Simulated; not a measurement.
# Sr2SbMnF6, PBE: a self-consistent calculation at fixed positions

Program: an electronic-structure code (development build), plane waves with its own PAW datasets. The cell is a known structure type with other elements put in, then strained and with its atoms displaced. It was generated, and needn't be a real material.

## Input

Lengths are in Å, energies in eV and positions fractional. Keys for the starting density, mixing and convergence are left out.

```yaml
crystal:
  lattice:
    - [0.002529, 5.692338, 0.000463]
    - [5.701268, 0.002529, 0.00562]
    - [2.84781, 2.847097, -4.139979]
  atoms:
    - { symbol: Sr, position: [0.269771, 0.773997, 0.471607] }
    - { symbol: Sr, position: [0.766021, 0.266872, 0.491008] }
    - { symbol: Sb, position: [0.991176, 0.019933, 0.987344] }
    - { symbol: Mn, position: [0.481361, 0.495313, 0.994118] }
    - { symbol: F, position: [0.741064, 0.760898, 0.502935] }
    - { symbol: F, position: [0.250161, 0.244296, 0.537557] }
    - { symbol: F, position: [0.246557, 0.261349, 0.002717] }
    - { symbol: F, position: [0.269405, 0.758049, 0.938274] }
    - { symbol: F, position: [0.801346, 0.767772, 0.931955] }
    - { symbol: F, position: [0.762348, 0.278328, 0.971529] }
kpoints:
  mp_grid: { grid: [4, 4, 4], shift: [0.0, 0.5, 0.0] }
magnetization:
  spin_polarized: false
scf:
  occupations: { method: fermi_dirac, width: 0.0238 }
  lower_state_search: "off"
hamiltonian:
  pseudopotentials: { kind: paw }
  xc: pbe
basis:
  ecutwfc: 420
```

## Result

- Free energy: -22319.1091 eV per cell, -2231.9109 eV per atom (its zero depends on the PAW datasets)
- Energy extrapolated to zero smearing: -22319.1044 eV per cell
- Valence electrons: 92
- k-points at the start of the run: 32
- Spin: not polarised

Electrons near each atom are the smooth valence density's integral over a sphere (radii in Å: Sr 1.40, Sb 1.40, Mn 1.40, F 0.96). The spheres may overlap, only waves up to 11 Å⁻¹ are summed, and the values aren't ionic charges.

| Atom | Electrons |
|---|---|
| Sr 1 | 8.07 |
| Sr 2 | 8.06 |
| Sb 3 | 13.91 |
| Mn 4 | 15.22 |
| F 5 | 6.75 |
| F 6 | 6.81 |
| F 7 | 6.81 |
| F 8 | 6.77 |
| F 9 | 6.77 |
| F 10 | 6.80 |

Long-wave Fourier components of the smooth valence density, as its integral over the cell times exp(-iG·r), in electrons:

| h k l | d, Å | Re | Im |
|---|---|---|---|
| 0 1 0 | 4.701 | -0.81 | -1.69 |
| 0 1 1 | 4.692 | -4.47 | -2.10 |
| 1 0 0 | 4.692 | 0.20 | -1.15 |
| 1 0 1 | 4.691 | 0.27 | -0.44 |
| 0 0 1 | 4.143 | 22.1 | 7.10 |
| 1 1 1 | 4.030 | 22.5 | 3.74 |
| 1 -1 0 | 4.027 | 22.4 | 2.45 |
| 1 1 0 | 2.891 | 16.9 | -0.97 |
| 1 -1 1 | 2.889 | 17.2 | 3.83 |
| 1 1 2 | 2.887 | 16.7 | 7.22 |
| 1 -1 -1 | 2.886 | 16.5 | -1.05 |
| 0 2 1 | 2.851 | 16.9 | -4.16 |
| 2 0 1 | 2.846 | 16.1 | 2.77 |
| 0 1 -1 | 2.488 | -1.42 | -2.26 |

This state isn't known to be the ground state.
